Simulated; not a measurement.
# RuSr, RPBE: a self-consistent calculation at fixed positions

Program: an electronic-structure code (development build), plane waves with its own PAW datasets. The cell is a known structure type with other elements put in, then strained and with its atoms displaced. It was generated, and needn't be a real material.

## Input

Lengths are in Å, energies in eV and positions fractional. Keys for the starting density, mixing and convergence are left out.

```yaml
crystal:
  lattice:
    - [3.615407, -0.030103, 0.006983]
    - [-0.030103, 3.586227, 0.018735]
    - [0.006983, 0.018735, 3.621898]
  atoms:
    - { symbol: Ru, position: [0.483167, 0.486395, 0.512218] }
    - { symbol: Sr, position: [0.99366, 0.986813, 0.991194] }
kpoints:
  mp_grid: { grid: [5, 5, 5], shift: [0.0, 0.5, 0.0] }
magnetization:
  spin_polarized: false
scf:
  occupations: { method: gaussian, width: 0.0583 }
  lower_state_search: "off"
hamiltonian:
  pseudopotentials: { kind: paw }
  xc: rpbe
basis:
  ecutwfc: 420
```

## Result

- Free energy: -9435.1229 eV per cell, -4717.5615 eV per atom (its zero depends on the PAW datasets)
- Energy extrapolated to zero smearing: -9435.1196 eV per cell
- Valence electrons: 26
- k-points at the start of the run: 63
- Spin: not polarised

Electrons near each atom are the smooth valence density's integral over a sphere (radii in Å: Ru 1.40, Sr 1.40). The spheres may overlap, only waves up to 11 Å⁻¹ are summed, and the values aren't ionic charges.

| Atom | Electrons |
|---|---|
| Ru 1 | 14.90 |
| Sr 2 | 8.23 |

Long-wave Fourier components of the smooth valence density, as its integral over the cell times exp(-iG·r), in electrons:

| h k l | d, Å | Re | Im |
|---|---|---|---|
| 0 0 1 | 3.622 | -5.58 | 1.18 |
| 1 0 0 | 3.615 | -5.55 | -0.96 |
| 0 1 0 | 3.586 | -5.47 | -0.48 |
| 1 -1 0 | 2.567 | 12.0 | 0.01 |
| 1 0 1 | 2.564 | 12.0 | 0.59 |
| 0 1 1 | 2.562 | 11.9 | 0.58 |
| 1 0 -1 | 2.554 | 11.8 | 1.45 |
| 0 1 -1 | 2.535 | 11.7 | 1.42 |
| 1 1 0 | 2.525 | 11.5 | 1.98 |
| 1 -1 -1 | 2.099 | -3.67 | -0.87 |
| 1 -1 1 | 2.090 | -3.66 | 0.39 |
| 1 1 1 | 2.081 | -3.65 | -0.26 |
| 1 1 -1 | 2.061 | -3.39 | -1.45 |
| 0 0 2 | 1.811 | 6.48 | -0.55 |

This state isn't known to be the ground state.
